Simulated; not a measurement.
# O6Lu2Co2, BLYP: a self-consistent calculation at fixed positions

Program: an electronic-structure code (development build), plane waves with its own PAW datasets. The cell is disordered. It was generated, and needn't be a real material.

## Input

Lengths are in Å, energies in eV and positions fractional. Keys for the starting density, mixing and convergence are left out.

```yaml
crystal:
  lattice:
    - [4.305791, 0.854498, 0.226635]
    - [-0.141284, 5.198924, -0.901315]
    - [-0.561692, -0.451628, 4.587483]
  atoms:
    - { symbol: O, position: [0.879551, 0.416514, 0.930882] }
    - { symbol: O, position: [0.31829, 0.335197, 0.420329] }
    - { symbol: Lu, position: [0.425205, 0.182406, 0.918126] }
    - { symbol: Lu, position: [0.88905, 0.134507, 0.445483] }
    - { symbol: O, position: [0.953725, 0.040781, 0.933295] }
    - { symbol: O, position: [0.913801, 0.778042, 0.024141] }
    - { symbol: O, position: [0.73566, 0.624682, 0.734328] }
    - { symbol: O, position: [0.387802, 0.567639, 0.702042] }
    - { symbol: Co, position: [0.949519, 0.604982, 0.3527] }
    - { symbol: Co, position: [0.380688, 0.718799, 0.184892] }
kpoints:
  mp_grid: { grid: [4, 4, 4], shift: [0.0, 0.5, 0.0] }
magnetization:
  spin_polarized: false
scf:
  occupations: { method: fermi_dirac }
  lower_state_search: "off"
hamiltonian:
  pseudopotentials: { kind: paw }
  xc: blyp
basis:
  ecutwfc: 420
```

## Result

- Free energy: -43179.9208 eV per cell, -4317.9921 eV per atom (its zero depends on the PAW datasets)
- Energy extrapolated to zero smearing: -43179.7971 eV per cell
- Valence electrons: 120
- k-points at the start of the run: 32
- Spin: not polarised

Electrons near each atom are the smooth valence density's integral over a sphere (radii in Å: O 0.95, Lu 1.40, Co 1.39). The spheres may overlap, only waves up to 11 Å⁻¹ are summed, and the values aren't ionic charges.

| Atom | Electrons |
|---|---|
| O 1 | 5.71 |
| O 2 | 5.72 |
| Lu 3 | 23.03 |
| Lu 4 | 23.14 |
| O 5 | 5.72 |
| O 6 | 5.75 |
| O 7 | 5.67 |
| O 8 | 5.64 |
| Co 9 | 17.27 |
| Co 10 | 16.64 |

Long-wave Fourier components of the smooth valence density, as its integral over the cell times exp(-iG·r), in electrons:

| h k l | d, Å | Re | Im |
|---|---|---|---|
| 0 1 0 | 5.045 | -1.73 | -8.73 |
| 0 0 1 | 4.477 | 3.46 | -11.1 |
| 1 0 0 | 4.337 | 7.21 | 3.10 |
| 0 1 -1 | 3.867 | -12.7 | -1.84 |
| 1 1 0 | 3.541 | 2.81 | 7.09 |
| 1 0 -1 | 3.192 | -22.2 | 0.17 |
| 1 1 -1 | 3.125 | -10.7 | 11.9 |
| 1 -1 0 | 3.083 | -0.61 | 0.00 |
| 1 0 1 | 3.043 | -26.0 | -26.4 |
| 0 1 1 | 2.995 | 21.4 | 6.45 |
| 1 -1 1 | 2.695 | 12.5 | -8.83 |
| 1 1 1 | 2.525 | -15.3 | -4.21 |
| 0 2 0 | 2.523 | -17.5 | -42.5 |
| 0 2 -1 | 2.481 | -6.00 | 1.04 |

This state isn't known to be the ground state.
